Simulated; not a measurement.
# Y4Mo2Si4Sn2, r2SCAN: a self-consistent calculation at fixed positions

Program: an electronic-structure code (development build), plane waves with its own PAW datasets. The cell is a known structure type with other elements put in, at an estimated volume. It was generated, and needn't be a real material.

## Input

Lengths are in Å, energies in eV and positions fractional. Keys for the starting density, mixing and convergence are left out.

```yaml
crystal:
  lattice:
    - [7.421266, 0.0, 0.0]
    - [0.0, 7.421266, 0.0]
    - [0.0, 0.0, 4.479125]
  atoms:
    - { symbol: "Y", position: [0.17653, 0.67653, 0.5] }
    - { symbol: "Y", position: [0.32347, 0.17653, 0.5] }
    - { symbol: "Y", position: [0.82347, 0.32347, 0.5] }
    - { symbol: "Y", position: [0.67653, 0.82347, 0.5] }
    - { symbol: Mo, position: [0.0, 0.0, 0.0] }
    - { symbol: Mo, position: [0.5, 0.5, 0.0] }
    - { symbol: Si, position: [0.62546, 0.12546, 0.0] }
    - { symbol: Si, position: [0.87454, 0.62546, 0.0] }
    - { symbol: Si, position: [0.37454, 0.87454, 0.0] }
    - { symbol: Si, position: [0.12546, 0.37454, 0.0] }
    - { symbol: Sn, position: [0.0, 0.0, 0.5] }
    - { symbol: Sn, position: [0.5, 0.5, 0.5] }
kpoints:
  mp_grid: { grid: [3, 3, 4], shift: [0.5, 0.5, 0.5] }
magnetization:
  spin_polarized: false
scf:
  occupations: { method: fermi_dirac }
  lower_state_search: "off"
hamiltonian:
  pseudopotentials: { kind: paw }
  xc: r2scan
basis:
  ecutwfc: 500
```

## Result

- Free energy: -40004.7696 eV per cell, -3333.7308 eV per atom (its zero depends on the PAW datasets)
- Energy extrapolated to zero smearing: -40004.6517 eV per cell
- Valence electrons: 116
- k-points at the start of the run: 6
- Spin: not polarised

Electrons near each atom are the smooth valence density's integral over a sphere (radii in Å: Y 1.40, Mo 1.40, Si 1.40, Sn 1.40). The spheres may overlap, only waves up to 11 Å⁻¹ are summed, and the values aren't ionic charges.

| Atom | Electrons |
|---|---|
| Y 1 | 8.98 |
| Y 2 | 8.98 |
| Y 3 | 8.98 |
| Y 4 | 8.98 |
| Mo 5 | 13.07 |
| Mo 6 | 13.07 |
| Si 7 | 3.16 |
| Si 8 | 3.16 |
| Si 9 | 3.16 |
| Si 10 | 3.16 |
| Sn 11 | 13.38 |
| Sn 12 | 13.38 |

Long-wave Fourier components of the smooth valence density, as its integral over the cell times exp(-iG·r), in electrons:

| h k l | d, Å | Re | Im |
|---|---|---|---|
| 1 1 0 | 5.248 | 33.9 | 0.00 |
| 1 -1 0 | 5.248 | 33.9 | 0.00 |
| 0 0 1 | 4.479 | -21.2 | 0.00 |
| 0 2 0 | 3.711 | 22.3 | 0.00 |
| 2 0 0 | 3.711 | 22.3 | 0.00 |
| 1 1 1 | 3.407 | 1.22 | 0.00 |
| 1 1 -1 | 3.407 | 1.22 | 0.00 |
| 1 -1 1 | 3.407 | 1.22 | 0.00 |
| 1 -1 -1 | 3.407 | 1.22 | 0.00 |
| 1 2 0 | 3.319 | -12.7 | 0.00 |
| 1 -2 0 | 3.319 | 12.7 | 0.00 |
| 2 1 0 | 3.319 | 12.7 | 0.00 |
| 2 -1 0 | 3.319 | -12.7 | 0.00 |
| 0 2 1 | 2.857 | 10.8 | 0.00 |

This state isn't known to be the ground state.
